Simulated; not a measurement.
# Li8F8, r2SCAN: a self-consistent calculation at fixed positions

Program: an electronic-structure code (development build), plane waves with its own PAW datasets. The cell is a known structure type with other elements put in, at an estimated volume, with no exact symmetry. It was generated, and needn't be a real material.

## Input

Lengths are in Å, energies in eV and positions fractional. Keys for the starting density, mixing and convergence are left out.

```yaml
crystal:
  lattice:
    - [5.12494951, 0.01147111, -0.00732279]
    - [0.01015132, 4.52107225, 0.00371239]
    - [0.67111015, 0.00832463, 8.36359358]
  atoms:
    - { symbol: Li, position: [0.881743, 0.393597, 0.346379] }
    - { symbol: Li, position: [0.593669, 0.90116, 0.184083] }
    - { symbol: Li, position: [0.111492, 0.645602, 0.647766] }
    - { symbol: Li, position: [0.392155, 0.118049, 0.837405] }
    - { symbol: Li, position: [0.180895, 0.652618, 0.031183] }
    - { symbol: Li, position: [0.328943, 0.122166, 0.495835] }
    - { symbol: Li, position: [0.801147, 0.367046, 0.966837] }
    - { symbol: Li, position: [0.69301, 0.856424, 0.520574] }
    - { symbol: F, position: [0.064019, 0.867443, 0.285087] }
    - { symbol: F, position: [0.442035, 0.364839, 0.216176] }
    - { symbol: F, position: [0.966683, 0.07673, 0.701073] }
    - { symbol: F, position: [0.538356, 0.561143, 0.787001] }
    - { symbol: F, position: [0.19776, 0.160316, 0.112453] }
    - { symbol: F, position: [0.302718, 0.651424, 0.392147] }
    - { symbol: F, position: [0.815914, 0.843592, 0.867298] }
    - { symbol: F, position: [0.700462, 0.321045, 0.622218] }
kpoints:
  mp_grid: { grid: [4, 4, 2], shift: [0.5, 0.0, 0.0] }
magnetization:
  spin_polarized: false
scf:
  occupations: { method: fermi_dirac }
  lower_state_search: "off"
hamiltonian:
  pseudopotentials: { kind: paw }
  xc: r2scan
basis:
  ecutwfc: 500
```

## Result

- Free energy: -8121.6874 eV per cell, -507.6055 eV per atom (its zero depends on the PAW datasets)
- Energy extrapolated to zero smearing: -8121.6873 eV per cell
- Valence electrons: 80
- k-points at the start of the run: 16
- Spin: not polarised

Electrons near each atom are the smooth valence density's integral over a sphere (radii in Å: Li 1.40, F 0.96). The spheres may overlap, only waves up to 11 Å⁻¹ are summed, and the values aren't ionic charges.

| Atom | Electrons |
|---|---|
| Li 1 | 2.34 |
| Li 2 | 2.36 |
| Li 3 | 2.50 |
| Li 4 | 2.42 |
| Li 5 | 2.38 |
| Li 6 | 2.41 |
| Li 7 | 2.38 |
| Li 8 | 2.40 |
| F 9 | 6.70 |
| F 10 | 6.70 |
| F 11 | 6.72 |
| F 12 | 6.70 |
| F 13 | 6.71 |
| F 14 | 6.70 |
| F 15 | 6.70 |
| F 16 | 6.71 |

Long-wave Fourier components of the smooth valence density, as its integral over the cell times exp(-iG·r), in electrons:

| h k l | d, Å | Re | Im |
|---|---|---|---|
| 0 0 1 | 8.364 | -1.70 | 1.02 |
| 1 0 0 | 5.109 | 0.12 | -2.06 |
| 0 1 0 | 4.521 | 0.85 | -0.78 |
| 1 0 1 | 4.521 | -20.0 | 0.08 |
| 1 0 -1 | 4.215 | 20.4 | -1.15 |
| 0 0 2 | 4.182 | -16.0 | -0.91 |
| 0 1 1 | 3.980 | 3.33 | -0.97 |
| 0 1 -1 | 3.974 | 2.30 | -2.00 |
| 1 1 0 | 3.393 | 17.1 | 4.34 |
| 1 -1 0 | 3.378 | 14.9 | -4.69 |
| 1 0 2 | 3.369 | -0.37 | -2.00 |
| 1 1 1 | 3.204 | -6.08 | 2.92 |
| 1 -1 1 | 3.189 | 6.38 | 1.69 |
| 1 0 -2 | 3.118 | 1.75 | 0.32 |

This state isn't known to be the ground state.
